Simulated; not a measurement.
# Y2S2, PBE: a self-consistent calculation at fixed positions

Program: an electronic-structure code (development build), plane waves with its own PAW datasets. The cell is a known structure type with other elements put in, then strained and with its atoms displaced. It was generated, and needn't be a real material.

## Input

Lengths are in Å, energies in eV and positions fractional. Keys for the starting density, mixing and convergence are left out.

```yaml
crystal:
  lattice:
    - [3.811855, 0.007262, -0.006554]
    - [0.007262, 3.824174, -0.000136]
    - [-0.011649, -0.000242, 6.805353]
  atoms:
    - { symbol: "Y", position: [0.015779, 0.466286, 0.154622] }
    - { symbol: "Y", position: [0.501959, 0.964908, 0.822791] }
    - { symbol: S, position: [0.009109, 0.545814, 0.680277] }
    - { symbol: S, position: [0.495276, 0.022026, 0.319807] }
kpoints:
  mp_grid: { grid: [5, 5, 3], shift: [0.0, 0.0, 0.0] }
magnetization:
  spin_polarized: false
scf:
  occupations: { method: fermi_dirac }
  lower_state_search: "off"
hamiltonian:
  pseudopotentials: { kind: paw }
  xc: pbe
basis:
  ecutwfc: 420
```

## Result

- Free energy: -9507.4449 eV per cell, -2376.8612 eV per atom (its zero depends on the PAW datasets)
- Energy extrapolated to zero smearing: -9507.3766 eV per cell
- Valence electrons: 34
- k-points at the start of the run: 38
- Spin: not polarised

Electrons near each atom are the smooth valence density's integral over a sphere (radii in Å: Y 1.40, S 1.32). The spheres may overlap, only waves up to 11 Å⁻¹ are summed, and the values aren't ionic charges.

| Atom | Electrons |
|---|---|
| Y 1 | 8.83 |
| Y 2 | 8.88 |
| S 3 | 5.31 |
| S 4 | 5.26 |

Long-wave Fourier components of the smooth valence density, as its integral over the cell times exp(-iG·r), in electrons:

| h k l | d, Å | Re | Im |
|---|---|---|---|
| 0 0 1 | 6.805 | 4.88 | 0.66 |
| 0 1 0 | 3.824 | 0.10 | 0.60 |
| 1 0 0 | 3.812 | -0.05 | -0.90 |
| 0 0 2 | 3.403 | -9.96 | -0.80 |
| 0 1 -1 | 3.334 | 2.69 | -4.59 |
| 0 1 1 | 3.334 | -4.20 | 3.93 |
| 1 0 -1 | 3.330 | 1.17 | 4.15 |
| 1 0 1 | 3.321 | 0.23 | -4.51 |
| 1 1 0 | 2.705 | -13.1 | -0.49 |
| 1 -1 0 | 2.695 | -12.8 | 1.58 |
| 1 0 -2 | 2.543 | 1.54 | 10.4 |
| 0 1 -2 | 2.542 | -0.12 | -10.4 |
| 0 1 2 | 2.542 | -2.04 | 9.52 |
| 1 0 2 | 2.534 | 0.58 | -9.88 |

This state isn't known to be the ground state.
